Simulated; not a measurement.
# F6IGe, HSE06: a self-consistent calculation at fixed positions

Program: an electronic-structure code (development build), plane waves with its own PAW datasets. The cell is a known structure type with other elements put in, at an estimated volume. It was generated, and needn't be a real material.

## Input

Lengths are in Å, energies in eV and positions fractional. Keys for the starting density, mixing and convergence are left out.

```yaml
crystal:
  lattice:
    - [2.701602, 4.679305, 0.0]
    - [-2.701602, 4.679305, 0.0]
    - [0.0, -3.119537, 4.875177]
  atoms:
    - { symbol: F, position: [0.244, 0.624, 0.775] }
    - { symbol: F, position: [0.907, 0.244, 0.775] }
    - { symbol: F, position: [0.624, 0.907, 0.775] }
    - { symbol: F, position: [0.756, 0.376, 0.225] }
    - { symbol: F, position: [0.093, 0.756, 0.225] }
    - { symbol: F, position: [0.376, 0.093, 0.225] }
    - { symbol: I, position: [0.5, 0.5, 0.5] }
    - { symbol: Ge, position: [0.0, 0.0, 0.0] }
kpoints:
  mp_grid: { grid: [3, 3, 2], shift: [0, 0, 0] }
magnetization:
  spin_polarized: false
scf:
  occupations: { method: fermi_dirac, width: 0.0332 }
hamiltonian:
  pseudopotentials: { kind: paw }
  xc: hse06
basis:
  ecutwfc: 420
```

## Result

The hybrid ran on the mesh above. Its free energy and density were then corrected to a 4×4×4 mesh, by adding the change that a PBE run showed between the two meshes.

- Free energy: -16655.0576 eV per cell, -2081.8822 eV per atom (its zero depends on the PAW datasets)
- Valence electrons: 73
- k-points at the start of the run: 10
- Spin: not polarised

Electrons near each atom are the smooth valence density's integral over a sphere (radii in Å: F 0.96, I 1.40, Ge 1.40). The spheres may overlap, only waves up to 11 Å⁻¹ are summed, and the values aren't ionic charges.

| Atom | Electrons |
|---|---|
| F 1 | 6.70 |
| F 2 | 6.70 |
| F 3 | 6.70 |
| F 4 | 6.70 |
| F 5 | 6.70 |
| F 6 | 6.70 |
| I 7 | 14.68 |
| Ge 8 | 13.15 |

Long-wave Fourier components of the smooth valence density, as its integral over the cell times exp(-iG·r), in electrons:

| h k l | d, Å | Re | Im |
|---|---|---|---|
| 0 0 1 | 4.875 | 4.30 | 0.00 |
| 0 1 0 | 4.457 | 0.56 | 0.00 |
| 1 1 -1 | 4.457 | 0.53 | 0.00 |
| 1 0 0 | 4.457 | 0.49 | 0.00 |
| 0 1 -1 | 3.942 | 25.8 | 0.00 |
| 1 1 0 | 3.942 | 25.8 | 0.00 |
| 1 0 -1 | 3.942 | 25.9 | 0.00 |
| 0 1 1 | 2.881 | 16.4 | 0.00 |
| 1 0 1 | 2.881 | 16.5 | 0.00 |
| 1 1 -2 | 2.881 | 16.4 | 0.00 |
| 1 2 -1 | 2.702 | 2.90 | 0.00 |
| 1 -1 0 | 2.702 | 2.98 | 0.00 |
| 2 1 -1 | 2.702 | 2.99 | 0.00 |
| 0 1 -2 | 2.480 | -0.69 | 0.00 |

This state isn't known to be the ground state.
